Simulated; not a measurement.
# Mo6NaS8, PBE: a self-consistent calculation at fixed positions

Program: an electronic-structure code (development build), plane waves with its own PAW datasets. The cell is a known structure type with other elements put in, at an estimated volume. It was generated, and needn't be a real material.

## Input

Lengths are in Å, energies in eV and positions fractional. Keys for the starting density, mixing and convergence are left out.

```yaml
crystal:
  lattice:
    - [4.567693, 2.63716, 3.727193]
    - [-4.567693, 2.63716, 3.727193]
    - [0.0, -5.27432, 3.727193]
  atoms:
    - { symbol: Mo, position: [0.4154, 0.5592, 0.2329], spin: 2.0 }
    - { symbol: Mo, position: [0.2329, 0.4154, 0.5592], spin: 2.0 }
    - { symbol: Mo, position: [0.5592, 0.2329, 0.4154], spin: 2.0 }
    - { symbol: Mo, position: [0.5846, 0.4408, 0.7671], spin: 2.0 }
    - { symbol: Mo, position: [0.7671, 0.5846, 0.4408], spin: 2.0 }
    - { symbol: Mo, position: [0.4408, 0.7671, 0.5846], spin: 2.0 }
    - { symbol: Na, position: [0.0, 0.0, 0.0] }
    - { symbol: S, position: [0.7559, 0.3755, 0.1187] }
    - { symbol: S, position: [0.1187, 0.7559, 0.3755] }
    - { symbol: S, position: [0.3755, 0.1187, 0.7559] }
    - { symbol: S, position: [0.2441, 0.6245, 0.8813] }
    - { symbol: S, position: [0.8813, 0.2441, 0.6245] }
    - { symbol: S, position: [0.6245, 0.8813, 0.2441] }
    - { symbol: S, position: [0.2288, 0.2288, 0.2288] }
    - { symbol: S, position: [0.7712, 0.7712, 0.7712] }
kpoints:
  mp_grid: { grid: [3, 3, 3], shift: [0.5, 0.5, 0.5] }
magnetization:
  spin_polarized: true
scf:
  occupations: { method: gaussian, width: 0.0128 }
hamiltonian:
  pseudopotentials: { kind: paw }
  xc: pbe
basis:
  ecutwfc: 420
```

## Result

- Free energy: -38449.7119 eV per cell, -2563.3141 eV per atom (its zero depends on the PAW datasets)
- Energy extrapolated to zero smearing: -38449.7115 eV per cell
- Valence electrons: 141
- k-points at the start of the run: 6
- Spin: collinear
- Total spin moment of the cell: about 0.5 μB

Electrons near each atom are the smooth valence density's integral over a sphere (radii in Å: Mo 1.40, Na 1.40, S 1.32). The spheres may overlap, only waves up to 11 Å⁻¹ are summed, and the values aren't ionic charges. The spin moments are the program's own, from other spheres that don't overlap.

| Atom | Electrons | Spin moment, μB |
|---|---|---|
| Mo 1 | 13.01 | 0.04 |
| Mo 2 | 13.01 | 0.04 |
| Mo 3 | 13.01 | 0.04 |
| Mo 4 | 13.01 | 0.04 |
| Mo 5 | 13.01 | 0.04 |
| Mo 6 | 13.01 | 0.04 |
| Na 7 | 8.36 | 0.00 |
| S 8 | 5.45 | 0.01 |
| S 9 | 5.45 | 0.01 |
| S 10 | 5.45 | 0.01 |
| S 11 | 5.45 | 0.01 |
| S 12 | 5.45 | 0.01 |
| S 13 | 5.45 | 0.01 |
| S 14 | 5.46 | 0.02 |
| S 15 | 5.46 | 0.02 |

Long-wave Fourier components of the smooth valence density, as its integral over the cell times exp(-iG·r), in electrons:

| h k l | d, Å | Re | Im |
|---|---|---|---|
| 0 0 1 | 6.458 | -30.7 | 0.00 |
| 0 1 0 | 6.458 | -30.7 | 0.00 |
| 1 0 0 | 6.458 | -30.7 | 0.00 |
| 1 -1 0 | 4.568 | 16.3 | 0.00 |
| 0 1 -1 | 4.568 | 16.3 | 0.00 |
| 1 0 -1 | 4.568 | 16.3 | 0.00 |
| 0 1 1 | 4.566 | 16.6 | 0.00 |
| 1 0 1 | 4.566 | 16.6 | 0.00 |
| 1 1 0 | 4.566 | 16.6 | 0.00 |
| 1 -1 1 | 3.729 | 8.73 | 0.00 |
| 1 -1 -1 | 3.729 | 8.73 | 0.00 |
| 1 1 -1 | 3.729 | 8.73 | 0.00 |
| 1 1 1 | 3.727 | 18.7 | 0.00 |
| 0 0 2 | 3.229 | -0.06 | 0.00 |

This state isn't known to be the ground state.
